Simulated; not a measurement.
# CoBr, a composed functional: a self-consistent calculation at fixed positions

Program: an electronic-structure code (development build), plane waves with its own PAW datasets. The cell is disordered. It was generated, and needn't be a real material.

## Input

Lengths are in Å, energies in eV and positions fractional. Keys for the starting density, mixing and convergence are left out.

```yaml
crystal:
  lattice:
    - [3.608006, 0.658189, -0.364117]
    - [-0.374796, 2.961024, -0.084763]
    - [0.393686, -0.147876, 4.406331]
  atoms:
    - { symbol: Co, position: [0.178279, 0.120585, 0.740359] }
    - { symbol: Br, position: [0.680659, 0.658164, 0.154489] }
kpoints:
  mp_grid: { grid: [5, 6, 4], shift: [0.5, 0.0, 0.5] }
magnetization:
  spin_polarized: false
scf:
  occupations: { method: fermi_dirac }
  lower_state_search: "off"
hamiltonian:
  pseudopotentials: { kind: paw }
  xc:
    exchange: { pbe: { weight: 1.0, kappa: 0.603, mu: 0.2398 } }
    correlation: lda
basis:
  ecutwfc: 420
```

## Result

- Free energy: -7986.0105 eV per cell, -3993.0052 eV per atom (its zero depends on the PAW datasets)
- Energy extrapolated to zero smearing: -7985.8639 eV per cell
- Valence electrons: 24
- k-points at the start of the run: 60
- Spin: not polarised

Electrons near each atom are the smooth valence density's integral over a sphere (radii in Å: Co 1.39, Br 1.40). The spheres may overlap, only waves up to 11 Å⁻¹ are summed, and the values aren't ionic charges.

| Atom | Electrons |
|---|---|
| Co 1 | 15.86 |
| Br 2 | 5.99 |

Long-wave Fourier components of the smooth valence density, as its integral over the cell times exp(-iG·r), in electrons:

| h k l | d, Å | Re | Im |
|---|---|---|---|
| 0 0 1 | 4.414 | 1.76 | 10.7 |
| 1 0 0 | 3.679 | 4.35 | -8.85 |
| 0 1 0 | 2.973 | 7.51 | -6.19 |
| 1 0 -1 | 2.845 | -13.9 | -4.25 |
| 1 0 1 | 2.808 | 11.9 | 8.11 |
| 0 1 -1 | 2.552 | -10.4 | -7.83 |
| 0 1 1 | 2.388 | 7.73 | 9.96 |
| 1 1 0 | 2.378 | -4.18 | -11.9 |
| 1 -1 0 | 2.252 | 11.2 | -3.95 |
| 0 0 2 | 2.207 | -10.9 | -2.42 |
| 1 1 -1 | 2.154 | -9.16 | 2.67 |
| 1 -1 1 | 2.045 | 3.32 | 8.65 |
| 1 1 1 | 2.039 | 8.70 | -2.46 |
| 1 -1 -1 | 1.969 | -3.45 | -8.21 |

This state isn't known to be the ground state.
